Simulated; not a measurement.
# CuGa2Te4, a composed functional: a self-consistent calculation at fixed positions

Program: an electronic-structure code (development build), plane waves with its own PAW datasets. The cell is a known structure type with other elements put in, then strained and with its atoms displaced. It was generated, and needn't be a real material.

## Input

Lengths are in Å, energies in eV and positions fractional. Keys for the starting density, mixing and convergence are left out.

```yaml
crystal:
  lattice:
    - [0.039648, 6.125352, 0.022929]
    - [6.096289, 0.039648, 0.278968]
    - [2.797608, 3.060279, -5.770346]
  atoms:
    - { symbol: Cu, position: [0.001737, 0.992816, 0.978381] }
    - { symbol: Ga, position: [0.726988, 0.269873, 0.508582] }
    - { symbol: Ga, position: [0.487833, 0.50857, 0.003431] }
    - { symbol: Te, position: [0.389027, 0.411366, 0.729311] }
    - { symbol: Te, position: [0.594837, 0.107204, 0.263773] }
    - { symbol: Te, position: [0.889496, 0.852881, 0.713246] }
    - { symbol: Te, position: [0.12317, 0.621746, 0.284483] }
kpoints:
  mp_grid: { grid: [2, 2, 2], shift: [0, 0, 0] }
magnetization:
  spin_polarized: false
scf:
  occupations: { method: fermi_dirac }
hamiltonian:
  pseudopotentials: { kind: paw }
  xc: { preset: r2scan0, exx: 0.14 }
basis:
  ecutwfc: 500
```

## Result

The hybrid ran on the mesh above. Its free energy and density were then corrected to a 4×3×3 mesh, by adding the change that an r2SCAN run showed between the two meshes.

- Free energy: -42189.6813 eV per cell, -6027.0973 eV per atom (its zero depends on the PAW datasets)
- Valence electrons: 109
- k-points at the start of the run: 8
- Spin: not polarised

Electrons near each atom are the smooth valence density's integral over a sphere (radii in Å: Cu 1.40, Ga 1.40, Te 1.40). The spheres may overlap, only waves up to 11 Å⁻¹ are summed, and the values aren't ionic charges.

| Atom | Electrons |
|---|---|
| Cu 1 | 18.22 |
| Ga 2 | 12.06 |
| Ga 3 | 12.03 |
| Te 4 | 14.22 |
| Te 5 | 14.07 |
| Te 6 | 14.03 |
| Te 7 | 14.08 |

Long-wave Fourier components of the smooth valence density, as its integral over the cell times exp(-iG·r), in electrons:

| h k l | d, Å | Re | Im |
|---|---|---|---|
| 0 0 1 | 5.903 | 8.43 | 2.63 |
| 0 1 0 | 5.615 | 2.14 | -5.36 |
| 1 0 0 | 5.452 | 2.96 | 8.25 |
| 1 0 1 | 5.422 | 3.43 | -7.64 |
| 0 1 1 | 5.213 | 5.96 | 7.86 |
| 1 1 1 | 4.341 | 16.5 | 2.48 |
| 1 -1 0 | 4.287 | 16.3 | -4.22 |
| 1 1 0 | 3.620 | 34.8 | 43.3 |
| 1 -1 1 | 3.572 | 34.6 | 46.7 |
| 0 1 -1 | 3.450 | 9.08 | 9.76 |
| 1 1 2 | 3.386 | 35.5 | -35.6 |
| 1 -1 -1 | 3.374 | 33.0 | -38.3 |
| 1 0 -1 | 3.321 | 7.04 | -13.1 |
| 1 0 2 | 3.301 | 10.3 | 14.5 |

This state isn't known to be the ground state.
